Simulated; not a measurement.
# Sm6Sb2O6, RPBE: a self-consistent calculation at fixed positions

Program: an electronic-structure code (development build), plane waves with its own PAW datasets. The cell matches entry 4102588 of the Crystallography Open Database, at 1.011 times its volume per atom.

## Input

Lengths are in Å, energies in eV and positions fractional. Keys for the starting density, mixing and convergence are left out.

```yaml
crystal:
  lattice:
    - [6.68970012, 1.98207204, 0.0]
    - [6.68970012, -1.98207204, 0.0]
    - [5.67244622, 0.0, -10.5304671]
  atoms:
    - { symbol: Sm, position: [0.11901, 0.11901, 0.55613] }
    - { symbol: Sm, position: [0.88099, 0.88099, 0.44387] }
    - { symbol: Sm, position: [0.34352, 0.34352, 0.20694] }
    - { symbol: Sm, position: [0.65648, 0.65648, 0.79306] }
    - { symbol: Sm, position: [0.87253, 0.87253, 0.90037] }
    - { symbol: Sm, position: [0.12747, 0.12747, 0.09963] }
    - { symbol: Sb, position: [0.38089, 0.38089, 0.68114] }
    - { symbol: Sb, position: [0.61911, 0.61911, 0.31886] }
    - { symbol: O, position: [0.311, 0.311, 0.4095] }
    - { symbol: O, position: [0.689, 0.689, 0.5905] }
    - { symbol: O, position: [0.3367, 0.3367, 0.0144] }
    - { symbol: O, position: [0.6633, 0.6633, 0.9856] }
    - { symbol: O, position: [0.9358, 0.9358, 0.1963] }
    - { symbol: O, position: [0.0642, 0.0642, 0.8037] }
kpoints:
  mp_grid: { grid: [5, 5, 2], shift: [0.0, 0.0, 0.5] }
magnetization:
  spin_polarized: false
scf:
  occupations: { method: cold, width: 0.2143 }
  lower_state_search: "off"
hamiltonian:
  pseudopotentials: { kind: paw }
  xc: rpbe
basis:
  ecutwfc: 420
```

## Result

- Free energy: -65925.5901 eV per cell, -4708.9707 eV per atom (its zero depends on the PAW datasets)
- Energy extrapolated to zero smearing: -65925.2315 eV per cell
- Valence electrons: 162
- k-points at the start of the run: 15
- Spin: not polarised

Electrons near each atom are the smooth valence density's integral over a sphere (radii in Å: Sm 1.40, Sb 1.40, O 0.95). The spheres may overlap, only waves up to 11 Å⁻¹ are summed, and the values aren't ionic charges.

| Atom | Electrons |
|---|---|
| Sm 1 | 13.73 |
| Sm 2 | 13.73 |
| Sm 3 | 13.80 |
| Sm 4 | 13.80 |
| Sm 5 | 13.78 |
| Sm 6 | 13.78 |
| Sb 7 | 13.19 |
| Sb 8 | 13.19 |
| O 9 | 5.71 |
| O 10 | 5.71 |
| O 11 | 5.66 |
| O 12 | 5.66 |
| O 13 | 5.67 |
| O 14 | 5.67 |

Long-wave Fourier components of the smooth valence density, as its integral over the cell times exp(-iG·r), in electrons:

| h k l | d, Å | Re | Im |
|---|---|---|---|
| 0 0 1 | 10.530 | -2.14 | 0.00 |
| 1 1 1 | 6.659 | 4.58 | 0.00 |
| 1 1 0 | 5.890 | -12.8 | 0.00 |
| 1 1 2 | 5.398 | -15.9 | 0.00 |
| 0 0 2 | 5.265 | -3.89 | 0.00 |
| 1 1 -1 | 4.338 | -7.52 | 0.00 |
| 1 1 3 | 3.949 | -8.83 | 0.00 |
| 0 1 0 | 3.757 | 3.09 | 0.00 |
| 1 0 0 | 3.757 | 3.09 | 0.00 |
| 0 1 1 | 3.721 | -7.81 | 0.00 |
| 1 0 1 | 3.721 | -7.81 | 0.00 |
| 0 0 3 | 3.510 | -8.43 | 0.00 |
| 0 1 -1 | 3.381 | 10.8 | 0.00 |
| 1 0 -1 | 3.381 | 10.8 | 0.00 |

This state isn't known to be the ground state.
